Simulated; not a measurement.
# Cl2N2Ti2, a composed functional: a self-consistent calculation at fixed positions

Program: an electronic-structure code (development build), plane waves with its own PAW datasets. The cell matches entry 1537490 of the Crystallography Open Database, at 1.010 times its volume per atom.

## Input

Lengths are in Å, energies in eV and positions fractional. Keys for the starting density, mixing and convergence are left out.

```yaml
crystal:
  lattice:
    - [3.950251, 0.0, 0.0]
    - [0.0, 3.268965, 0.0]
    - [0.0, 0.0, 7.829262]
  atoms:
    - { symbol: Cl, position: [0.0, 0.0, 0.33] }
    - { symbol: Cl, position: [0.5, 0.5, 0.67] }
    - { symbol: "N", position: [0.0, 0.0, 0.95] }
    - { symbol: "N", position: [0.5, 0.5, 0.05] }
    - { symbol: Ti, position: [0.0, 0.5, 0.1] }
    - { symbol: Ti, position: [0.5, 0.0, 0.9] }
kpoints:
  mp_grid: { grid: [5, 6, 3], shift: [0.0, 0.0, 0.0] }
magnetization:
  spin_polarized: false
scf:
  occupations: { method: fermi_dirac, width: 0.0486 }
  lower_state_search: "off"
hamiltonian:
  pseudopotentials: { kind: paw }
  xc: { exchange: { b88: 0.62, rpw86: 0.38 }, correlation: lda }
basis:
  ecutwfc: 420
```

## Result

- Free energy: -8075.2113 eV per cell, -1345.8685 eV per atom (its zero depends on the PAW datasets)
- Energy extrapolated to zero smearing: -8075.2112 eV per cell
- Valence electrons: 48
- k-points at the start of the run: 24
- Spin: not polarised

Electrons near each atom are the smooth valence density's integral over a sphere (radii in Å: Cl 1.28, N 1.02, Ti 1.40). The spheres may overlap, only waves up to 11 Å⁻¹ are summed, and the values aren't ionic charges.

| Atom | Electrons |
|---|---|
| Cl 1 | 6.28 |
| Cl 2 | 6.28 |
| N 3 | 5.05 |
| N 4 | 5.05 |
| Ti 5 | 11.54 |
| Ti 6 | 11.54 |

Long-wave Fourier components of the smooth valence density, as its integral over the cell times exp(-iG·r), in electrons:

| h k l | d, Å | Re | Im |
|---|---|---|---|
| 0 0 1 | 7.829 | 20.5 | 0.00 |
| 0 0 2 | 3.915 | 6.93 | 0.00 |
| 1 0 1 | 3.527 | 0.00 | -14.5 |
| 1 0 -1 | 3.527 | 0.00 | 14.5 |
| 0 1 1 | 3.017 | 0.00 | 4.34 |
| 0 1 -1 | 3.017 | 0.00 | -4.34 |
| 1 0 2 | 2.781 | 0.00 | -3.85 |
| 1 0 -2 | 2.781 | 0.00 | 3.85 |
| 0 0 3 | 2.610 | 5.42 | 0.00 |
| 1 1 0 | 2.518 | -1.17 | 0.00 |
| 1 -1 0 | 2.518 | -1.17 | 0.00 |
| 0 1 2 | 2.509 | 0.00 | 19.7 |
| 0 1 -2 | 2.509 | 0.00 | -19.7 |
| 1 1 1 | 2.397 | -6.46 | 0.00 |

This state isn't known to be the ground state.
